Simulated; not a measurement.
# Rb2Cu2Np2S6, r2SCAN: a self-consistent calculation at fixed positions

Program: an electronic-structure code (development build), plane waves with its own PAW datasets. The cell is a known structure type with other elements put in, at an estimated volume. It was generated, and needn't be a real material.

## Input

Lengths are in Å, energies in eV and positions fractional. Keys for the starting density, mixing and convergence are left out.

```yaml
crystal:
  lattice:
    - [3.911673, 0.0, 0.0]
    - [1.955837, -7.480172, 0.0]
    - [0.0, 0.0, -10.0673]
  atoms:
    - { symbol: Rb, position: [0.74072, 0.51856, 0.75] }
    - { symbol: Rb, position: [0.25928, 0.48144, 0.25] }
    - { symbol: Cu, position: [0.46559, 0.06882, 0.75] }
    - { symbol: Cu, position: [0.53441, 0.93118, 0.25] }
    - { symbol: Np, position: [0.0, 0.0, 0.0] }
    - { symbol: Np, position: [0.0, 0.0, 0.5] }
    - { symbol: S, position: [0.0545, 0.891, 0.75] }
    - { symbol: S, position: [0.9455, 0.109, 0.25] }
    - { symbol: S, position: [0.3845, 0.231, 0.9432] }
    - { symbol: S, position: [0.6155, 0.769, 0.4432] }
    - { symbol: S, position: [0.6155, 0.769, 0.0568] }
    - { symbol: S, position: [0.3845, 0.231, 0.5568] }
kpoints:
  mp_grid: { grid: [5, 3, 2], shift: [0.0, 0.5, 0.0] }
magnetization:
  spin_polarized: false
scf:
  occupations: { method: fermi_dirac }
  lower_state_search: standard
hamiltonian:
  pseudopotentials: { kind: paw }
  xc: r2scan
basis:
  ecutwfc: 500
```

## Result

- Free energy: -54412.1712 eV per cell, -4534.3476 eV per atom (its zero depends on the PAW datasets)
- Energy extrapolated to zero smearing: -54411.9359 eV per cell
- Valence electrons: 122
- k-points at the start of the run: 16
- Spin: not polarised

Electrons near each atom are the smooth valence density's integral over a sphere (radii in Å: Rb 1.40, Cu 1.40, Np 1.40, S 1.32). The spheres may overlap, only waves up to 11 Å⁻¹ are summed, and the values aren't ionic charges.

| Atom | Electrons |
|---|---|
| Rb 1 | 7.46 |
| Rb 2 | 7.46 |
| Cu 3 | 18.82 |
| Cu 4 | 18.82 |
| Np 5 | 12.15 |
| Np 6 | 12.15 |
| S 7 | 5.53 |
| S 8 | 5.53 |
| S 9 | 5.46 |
| S 10 | 5.46 |
| S 11 | 5.46 |
| S 12 | 5.46 |

Long-wave Fourier components of the smooth valence density, as the integral over the cell of the density times exp(-iG·r), in electrons:

| h k l | d, Å | Re | Im |
|---|---|---|---|
| 0 1 0 | 7.480 | 53.9 | 0.00 |
| 0 1 1 | 6.004 | 13.8 | 0.00 |
| 0 1 -1 | 6.004 | -13.8 | 0.00 |
| 0 0 2 | 5.034 | -20.9 | 0.00 |
| 0 1 2 | 4.176 | -4.31 | 0.00 |
| 0 1 -2 | 4.176 | -4.31 | 0.00 |
| 1 0 0 | 3.784 | -18.7 | 0.00 |
| 1 1 0 | 3.784 | -18.7 | 0.00 |
| 0 2 0 | 3.740 | 35.0 | 0.00 |
| 1 0 1 | 3.542 | 2.04 | 0.00 |
| 1 0 -1 | 3.542 | -2.04 | 0.00 |
| 1 1 1 | 3.542 | -2.04 | 0.00 |
| 1 1 -1 | 3.542 | 2.04 | 0.00 |
| 0 2 1 | 3.506 | 20.4 | 0.00 |

This state isn't known to be the ground state.
